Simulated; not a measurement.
# Zr4Pd12, r2SCAN: a self-consistent calculation at fixed positions

Program: an electronic-structure code (development build), plane waves with its own PAW datasets. The cell is strained, with displaced atoms. It was generated, and needn't be a real material.

## Input

Lengths are in Å, energies in eV and positions fractional. Keys for the starting density, mixing and convergence are left out.

```yaml
crystal:
  lattice:
    - [2.658577, 4.86547, 0.013981]
    - [-3.049159, 5.090973, 0.015244]
    - [-0.002079, 0.027766, 9.721245]
  atoms:
    - { symbol: Zr, position: [0.032826, 0.935636, 0.998158] }
    - { symbol: Zr, position: [0.02272, 0.988108, 0.498466] }
    - { symbol: Zr, position: [0.311804, 0.354905, 0.26142] }
    - { symbol: Zr, position: [0.662335, 0.625505, 0.750682] }
    - { symbol: Pd, position: [0.870956, 0.85944, 0.266298] }
    - { symbol: Pd, position: [0.175316, 0.691951, 0.763211] }
    - { symbol: Pd, position: [0.307125, 0.888622, 0.239815] }
    - { symbol: Pd, position: [0.176245, 0.13881, 0.761852] }
    - { symbol: Pd, position: [0.815348, 0.393761, 0.207561] }
    - { symbol: Pd, position: [0.634793, 0.177982, 0.735954] }
    - { symbol: Pd, position: [0.536228, 0.498081, 0.006889] }
    - { symbol: Pd, position: [0.501479, 0.03048, 0.490696] }
    - { symbol: Pd, position: [0.016029, 0.473804, 0.022674] }
    - { symbol: Pd, position: [0.484717, 0.509041, 0.487426] }
    - { symbol: Pd, position: [0.504652, 0.001316, 0.980904] }
    - { symbol: Pd, position: [0.922228, 0.502883, 0.518205] }
kpoints:
  mp_grid: { grid: [4, 4, 2], shift: [0.0, 0.0, 0.5] }
magnetization:
  spin_polarized: false
scf:
  occupations: { method: fermi_dirac }
  lower_state_search: "off"
hamiltonian:
  pseudopotentials: { kind: paw }
  xc: r2scan
basis:
  ecutwfc: 500
```

## Result

- Free energy: -100617.5055 eV per cell, -6288.5941 eV per atom (its zero depends on the PAW datasets)
- Energy extrapolated to zero smearing: -100617.4318 eV per cell
- Valence electrons: 264
- k-points at the start of the run: 16
- Spin: not polarised

Electrons near each atom are the smooth valence density's integral over a sphere (radii in Å: Zr 1.40, Pd 1.40). The spheres may overlap, only waves up to 11 Å⁻¹ are summed, and the values aren't ionic charges.

| Atom | Electrons |
|---|---|
| Zr 1 | 10.00 |
| Zr 2 | 9.93 |
| Zr 3 | 9.95 |
| Zr 4 | 10.02 |
| Pd 5 | 17.44 |
| Pd 6 | 17.46 |
| Pd 7 | 17.42 |
| Pd 8 | 17.41 |
| Pd 9 | 17.65 |
| Pd 10 | 17.34 |
| Pd 11 | 17.54 |
| Pd 12 | 17.38 |
| Pd 13 | 17.59 |
| Pd 14 | 17.45 |
| Pd 15 | 17.35 |
| Pd 16 | 17.43 |

Long-wave Fourier components of the smooth valence density, as the integral over the cell of the density times exp(-iG·r), in electrons:

| h k l | d, Å | Re | Im |
|---|---|---|---|
| 0 0 1 | 9.721 | 4.21 | -0.92 |
| 0 1 0 | 5.117 | -4.75 | -0.07 |
| 1 1 0 | 4.967 | -0.60 | -9.33 |
| 0 0 2 | 4.861 | 1.42 | -3.98 |
| 1 0 0 | 4.781 | -7.51 | -0.64 |
| 0 1 1 | 4.534 | 6.24 | 4.30 |
| 0 1 -1 | 4.522 | -13.2 | -2.78 |
| 1 1 1 | 4.433 | -8.49 | -3.04 |
| 1 1 -1 | 4.412 | 7.51 | -9.17 |
| 1 0 1 | 4.295 | 13.3 | -12.6 |
| 1 0 -1 | 4.285 | -5.17 | 3.26 |
| 0 1 2 | 3.530 | -29.3 | 13.2 |
| 0 1 -2 | 3.519 | -14.4 | -16.9 |
| 1 1 2 | 3.484 | -30.5 | -3.42 |

This state isn't known to be the ground state.
